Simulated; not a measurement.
# O4Er4Se2, PBE: a self-consistent calculation at fixed positions

Program: an electronic-structure code (development build), plane waves with its own PAW datasets. The cell is strained, with displaced atoms. It was generated, and needn't be a real material.

## Input

Lengths are in Å, energies in eV and positions fractional. Keys for the starting density, mixing and convergence are left out.

```yaml
crystal:
  lattice:
    - [5.764592, 3.300832, -0.016112]
    - [-1.836858, 3.154174, 0.032467]
    - [-0.043192, 0.041729, 6.535492]
  atoms:
    - { symbol: O, position: [0.156849, 0.50192, 0.60817] }
    - { symbol: O, position: [0.65214, 0.011749, 0.610925] }
    - { symbol: O, position: [0.334038, 0.00371, 0.393836] }
    - { symbol: O, position: [0.852393, 0.493069, 0.384264] }
    - { symbol: Er, position: [0.173677, 0.464497, 0.295996] }
    - { symbol: Er, position: [0.676458, 0.966507, 0.275897] }
    - { symbol: Er, position: [0.33241, 0.987171, 0.721731] }
    - { symbol: Er, position: [0.838878, 0.546617, 0.703321] }
    - { symbol: Se, position: [0.019276, 0.984234, 0.993627] }
    - { symbol: Se, position: [0.483475, 0.498421, 0.006258] }
kpoints:
  mp_grid: { grid: [3, 5, 3], shift: [0.0, 0.5, 0.0] }
magnetization:
  spin_polarized: false
scf:
  occupations: { method: fermi_dirac }
  lower_state_search: "off"
hamiltonian:
  pseudopotentials: { kind: paw }
  xc: pbe
basis:
  ecutwfc: 420
```

## Result

- Free energy: -61567.4530 eV per cell, -6156.7453 eV per atom (its zero depends on the PAW datasets)
- Energy extrapolated to zero smearing: -61566.4626 eV per cell
- Valence electrons: 144
- k-points at the start of the run: 23
- Spin: not polarised

Electrons near each atom are the smooth valence density's integral over a sphere (radii in Å: O 0.95, Er 1.40, Se 1.40). The spheres may overlap, only waves up to 11 Å⁻¹ are summed, and the values aren't ionic charges.

| Atom | Electrons |
|---|---|
| O 1 | 5.75 |
| O 2 | 5.70 |
| O 3 | 5.73 |
| O 4 | 5.74 |
| Er 5 | 20.38 |
| Er 6 | 20.13 |
| Er 7 | 20.23 |
| Er 8 | 20.25 |
| Se 9 | 15.22 |
| Se 10 | 15.24 |

Long-wave Fourier components of the smooth valence density, as its integral over the cell times exp(-iG·r), in electrons:

| h k l | d, Å | Re | Im |
|---|---|---|---|
| 1 0 0 | 6.643 | 1.37 | -4.03 |
| 0 0 1 | 6.535 | -6.26 | -0.14 |
| 1 0 -1 | 4.670 | -3.83 | -2.97 |
| 1 0 1 | 4.647 | -1.13 | -1.40 |
| 0 1 0 | 3.650 | 0.62 | 6.25 |
| 2 0 0 | 3.321 | -17.4 | 1.63 |
| 0 0 2 | 3.267 | -27.9 | -0.51 |
| 0 1 1 | 3.211 | -2.40 | 2.18 |
| 1 -1 0 | 3.208 | -8.65 | 0.52 |
| 1 1 0 | 3.189 | -24.4 | 0.85 |
| 0 1 -1 | 3.163 | 8.63 | -1.24 |
| 2 0 -1 | 2.967 | 69.7 | -4.26 |
| 2 0 1 | 2.955 | -3.10 | 2.47 |
| 1 0 -2 | 2.938 | -4.78 | -5.13 |

This state isn't known to be the ground state.
